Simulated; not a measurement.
# O6Cr2, a composed functional: a self-consistent calculation at fixed positions

Program: an electronic-structure code (development build), plane waves with its own PAW datasets. The cell is strained, with displaced atoms. It was generated, and needn't be a real material.

## Input

Lengths are in Å, energies in eV and positions fractional. Keys for the starting density, mixing and convergence are left out.

```yaml
crystal:
  lattice:
    - [2.37386005, 4.25837444, -0.00501157]
    - [2.38437186, -4.26425746, 0.01055717]
    - [-0.00665031, 0.0104489, -5.73822783]
  atoms:
    - { symbol: O, position: [0.14355976, 0.45669793, 0.7506105] }
    - { symbol: O, position: [0.45617819, 0.13952189, 0.25046907] }
    - { symbol: Cr, position: [0.901863, 0.0985746, 0.75193043] }
    - { symbol: Cr, position: [0.10253754, 0.90112387, 0.2516642] }
    - { symbol: O, position: [0.88236402, 0.88494582, 0.00024266] }
    - { symbol: O, position: [0.88164771, 0.88041216, 0.49988681] }
    - { symbol: O, position: [0.65322968, 0.21373741, 0.74933609] }
    - { symbol: O, position: [0.21046967, 0.66120033, 0.25011345] }
kpoints:
  mp_grid: { grid: [3, 3, 2], shift: [0, 0, 0] }
magnetization:
  spin_polarized: false
scf:
  occupations: { method: fermi_dirac }
hamiltonian:
  pseudopotentials: { kind: paw }
  xc:
    exchange: hjs_pbesol
    correlation: pbesol
    exx: { coeff: 0.272, omega: 0.299 }
basis:
  ecutwfc: 420
```

## Result

The hybrid ran on the mesh above. Its free energy and density were then corrected to a 4×4×3 mesh, by adding the change that a PBEsol run showed between the two meshes.

- Free energy: -10081.9632 eV per cell, -1260.2454 eV per atom (its zero depends on the PAW datasets)
- Valence electrons: 64
- k-points at the start of the run: 10
- Spin: not polarised

Electrons near each atom are the smooth valence density's integral over a sphere (radii in Å: O 0.95, Cr 1.40). The spheres may overlap, only waves up to 11 Å⁻¹ are summed, and the values aren't ionic charges.

| Atom | Electrons |
|---|---|
| O 1 | 5.78 |
| O 2 | 5.84 |
| Cr 3 | 16.87 |
| Cr 4 | 17.25 |
| O 5 | 5.77 |
| O 6 | 5.77 |
| O 7 | 5.68 |
| O 8 | 5.79 |

Long-wave Fourier components of the smooth valence density, as the integral over the cell of the density times exp(-iG·r), in electrons:

| h k l | d, Å | Re | Im |
|---|---|---|---|
| 1 -1 0 | 4.261 | 3.40 | -0.37 |
| 0 1 0 | 4.159 | 21.9 | 1.00 |
| 1 0 0 | 4.150 | 21.5 | 0.60 |
| 1 -1 1 | 3.427 | -24.1 | 0.82 |
| 1 -1 -1 | 3.415 | 24.1 | -0.09 |
| 0 1 -1 | 3.374 | -17.5 | 3.80 |
| 1 0 -1 | 3.363 | 17.6 | -3.67 |
| 1 0 1 | 3.362 | -17.5 | 3.84 |
| 0 1 1 | 3.361 | 17.7 | -4.21 |
| 0 0 2 | 2.869 | -26.1 | 0.43 |
| 1 -2 0 | 2.442 | 6.30 | -13.3 |
| 2 -1 0 | 2.437 | 6.24 | 13.8 |
| 1 -1 2 | 2.384 | 12.5 | 0.45 |
| 1 1 0 | 2.379 | 15.1 | 16.6 |

This state isn't known to be the ground state. Spin polarisation was switched off, and a magnetic state may lie much lower.
